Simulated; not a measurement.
# Br2Zn, PBE: a self-consistent calculation at fixed positions

Program: an electronic-structure code (development build), plane waves with its own PAW datasets. The system is an isolated atom, molecule or cluster in a periodic box.

## Input

Lengths are in Å, energies in eV and positions fractional. Keys for the starting density, mixing and convergence are left out.

```yaml
crystal:
  lattice:
    - [11.091175, 0.0, 0.0]
    - [0.0, 9.597628, 0.0]
    - [0.0, 0.0, 10.426404]
  atoms:
    - { symbol: Br, position: [0.6379283, 0.533107881, 0.61484319] }
    - { symbol: Zn, position: [0.433186589, 0.581584044, 0.547747753] }
    - { symbol: Br, position: [0.3620717, 0.418415956, 0.38515681] }
kpoints:
  mp_grid: { grid: [1, 1, 1], shift: [0.0, 0.0, 0.0] }
magnetization:
  spin_polarized: false
scf:
  occupations: { method: fermi_dirac }
  lower_state_search: "off"
hamiltonian:
  pseudopotentials: { kind: paw }
  xc: pbe
basis:
  ecutwfc: 420
```

## Result

- Free energy: -8886.0847 eV per cell, -2962.0282 eV per atom (its zero depends on the PAW datasets)
- Energy extrapolated to zero smearing: -8886.0845 eV per cell
- Valence electrons: 26
- k-points at the start of the run: 1
- Spin: not polarised

Electrons near each atom are the smooth valence density's integral over a sphere (radii in Å: Br 1.40, Zn 1.40). The spheres may overlap, only waves up to 11 Å⁻¹ are summed, and the values aren't ionic charges.

| Atom | Electrons |
|---|---|
| Br 1 | 5.98 |
| Zn 2 | 10.89 |
| Br 3 | 5.98 |

Long-wave Fourier components of the smooth valence density, as its integral over the cell times exp(-iG·r), in electrons:

| h k l | d, Å | Re | Im |
|---|---|---|---|
| 1 0 0 | 11.091 | -19.0 | -4.50 |
| 0 0 1 | 10.426 | -20.7 | 3.26 |
| 0 1 0 | 9.598 | -21.9 | 3.54 |
| 1 0 1 | 7.597 | 10.6 | 1.26 |
| 1 0 -1 | 7.597 | 20.5 | 7.17 |
| 1 1 0 | 7.258 | 14.8 | -0.31 |
| 1 -1 0 | 7.258 | 17.2 | 7.03 |
| 0 1 1 | 7.061 | 13.2 | -6.79 |
| 0 1 -1 | 7.061 | 21.8 | -0.54 |
| 1 1 1 | 5.957 | -5.52 | 4.44 |
| 1 1 -1 | 5.957 | -20.0 | -3.66 |
| 1 -1 1 | 5.957 | -12.3 | -5.47 |
| 1 -1 -1 | 5.957 | -14.7 | -8.29 |
| 2 0 0 | 5.546 | 5.24 | 7.46 |

This state isn't known to be the ground state.
